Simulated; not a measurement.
# PbO6Li8, a composed functional: a self-consistent calculation at fixed positions

Program: an electronic-structure code (development build), plane waves with its own PAW datasets. The cell is a slab in vacuum. It was generated, and needn't be a real material.

## Input

Lengths are in Å, energies in eV and positions fractional. Keys for the starting density, mixing and convergence are left out.

```yaml
crystal:
  lattice:
    - [5.482079, 0.0, 0.0]
    - [2.738537, 9.438719, 0.0]
    - [0.0, 0.0, 13.725601]
  atoms:
    - { symbol: Pb, position: [0.174479, 0.289181, 0.122018] }
    - { symbol: O, position: [0.266408, 0.786756, 0.036773] }
    - { symbol: O, position: [0.71797, 0.930523, 0.079659] }
    - { symbol: O, position: [0.129563, 0.088603, 0.140616] }
    - { symbol: O, position: [0.830531, 0.3935, 0.056331] }
    - { symbol: O, position: [0.650263, 0.656671, 0.167173] }
    - { symbol: O, position: [0.2643, 0.486018, 0.101301] }
    - { symbol: Li, position: [0.763777, 0.140932, 0.081968] }
    - { symbol: Li, position: [0.609959, 0.445788, 0.17711] }
    - { symbol: Li, position: [0.075803, 0.911546, 0.110479] }
    - { symbol: Li, position: [0.570546, 0.764855, 0.047328] }
    - { symbol: Li, position: [0.483524, 0.03805, 0.171395] }
    - { symbol: Li, position: [0.342236, 0.641352, 0.132636] }
    - { symbol: Li, position: [0.494383, 0.383311, 0.015397] }
    - { symbol: Li, position: [0.924107, 0.541815, 0.092129] }
kpoints:
  mp_grid: { grid: [4, 2, 1], shift: [0.0, 0.0, 0.0] }
magnetization:
  spin_polarized: false
scf:
  occupations: { method: fermi_dirac, width: 0.0953 }
  lower_state_search: "off"
hamiltonian:
  pseudopotentials: { kind: paw }
  xc: { exchange: rpbe, correlation: none }
basis:
  ecutwfc: 420
```

## Result

- Free energy: -16782.6895 eV per cell, -1118.8460 eV per atom (its zero depends on the PAW datasets)
- Energy extrapolated to zero smearing: -16782.5215 eV per cell
- Valence electrons: 74
- k-points at the start of the run: 6
- Spin: not polarised

Electrons near each atom are the smooth valence density's integral over a sphere (radii in Å: Pb 1.40, O 0.95, Li 1.40). The spheres may overlap, only waves up to 11 Å⁻¹ are summed, and the values aren't ionic charges.

| Atom | Electrons |
|---|---|
| Pb 1 | 12.27 |
| O 2 | 5.52 |
| O 3 | 5.47 |
| O 4 | 5.62 |
| O 5 | 5.66 |
| O 6 | 5.51 |
| O 7 | 5.72 |
| Li 8 | 2.75 |
| Li 9 | 2.98 |
| Li 10 | 4.07 |
| Li 11 | 4.17 |
| Li 12 | 3.27 |
| Li 13 | 4.31 |
| Li 14 | 3.38 |
| Li 15 | 4.42 |

Long-wave Fourier components of the smooth valence density, as its integral over the cell times exp(-iG·r), in electrons:

| h k l | d, Å | Re | Im |
|---|---|---|---|
| 0 0 1 | 13.726 | 55.3 | -42.1 |
| 0 1 0 | 9.439 | -7.05 | -4.54 |
| 0 1 1 | 7.777 | -9.55 | 1.11 |
| 0 1 -1 | 7.777 | -0.86 | -6.48 |
| 0 0 2 | 6.863 | 15.2 | -55.6 |
| 0 1 2 | 5.551 | -7.61 | 6.36 |
| 0 1 -2 | 5.551 | 4.47 | -2.82 |
| 1 0 0 | 5.265 | 0.59 | -7.53 |
| 1 1 0 | 5.264 | -3.96 | -10.3 |
| 1 0 1 | 4.916 | -3.65 | -6.05 |
| 1 0 -1 | 4.916 | 6.31 | -5.00 |
| 1 1 1 | 4.915 | -8.64 | -0.27 |
| 1 1 -1 | 4.915 | 6.38 | -11.4 |
| 0 2 0 | 4.719 | 0.41 | 7.26 |

This state isn't known to be the ground state.
